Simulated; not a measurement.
# NiO2H2, PBE: a self-consistent calculation at fixed positions

Program: an electronic-structure code (development build), plane waves with its own PAW datasets. The cell is disordered. It was generated, and needn't be a real material.

## Input

Lengths are in Å, energies in eV and positions fractional. Keys for the starting density, mixing and convergence are left out.

```yaml
crystal:
  lattice:
    - [3.424554, -0.456267, -0.414226]
    - [-1.019075, 3.665007, 0.3374]
    - [0.858305, 0.042448, 3.566099]
  atoms:
    - { symbol: Ni, position: [0.607419, 0.017438, 0.587575] }
    - { symbol: O, position: [0.06816, 0.03128, 0.046499] }
    - { symbol: O, position: [0.253113, 0.580346, 0.140659] }
    - { symbol: H, position: [0.578256, 0.328794, 0.091409] }
    - { symbol: H, position: [0.273465, 0.389947, 0.563463] }
kpoints:
  mp_grid: { grid: [6, 5, 5], shift: [0.0, 0.0, 0.5] }
magnetization:
  spin_polarized: false
scf:
  occupations: { method: fermi_dirac }
  lower_state_search: "off"
hamiltonian:
  pseudopotentials: { kind: paw }
  xc: pbe
basis:
  ecutwfc: 420
```

## Result

- Free energy: -6996.5572 eV per cell, -1399.3114 eV per atom (its zero depends on the PAW datasets)
- Energy extrapolated to zero smearing: -6996.4937 eV per cell
- Valence electrons: 32
- k-points at the start of the run: 76
- Spin: not polarised

Electrons near each atom are the smooth valence density's integral over a sphere (radii in Å: Ni 1.38, O 0.95, H 0.66). The spheres may overlap, only waves up to 11 Å⁻¹ are summed, and the values aren't ionic charges.

| Atom | Electrons |
|---|---|
| Ni 1 | 16.97 |
| O 2 | 5.30 |
| O 3 | 5.30 |
| H 4 | 0.42 |
| H 5 | 0.46 |

Long-wave Fourier components of the smooth valence density, as its integral over the cell times exp(-iG·r), in electrons:

| h k l | d, Å | Re | Im |
|---|---|---|---|
| 0 0 1 | 3.631 | -4.90 | 2.44 |
| 0 1 0 | 3.488 | 14.0 | -1.16 |
| 1 0 0 | 3.160 | -7.42 | 2.03 |
| 1 -1 0 | 3.033 | -8.83 | 9.95 |
| 0 1 1 | 2.633 | -7.14 | 9.75 |
| 1 0 1 | 2.566 | 4.14 | -15.8 |
| 0 1 -1 | 2.412 | -10.4 | -6.13 |
| 1 -1 1 | 2.396 | 9.15 | -9.68 |
| 1 -1 -1 | 2.265 | 11.7 | 0.06 |
| 1 0 -1 | 2.235 | 16.7 | -3.66 |
| 1 1 0 | 1.977 | -3.60 | 8.62 |
| 1 -2 0 | 1.884 | -4.01 | 2.90 |
| 1 1 1 | 1.845 | 6.68 | -11.4 |
| 0 0 2 | 1.815 | 6.26 | -12.9 |

This state isn't known to be the ground state.
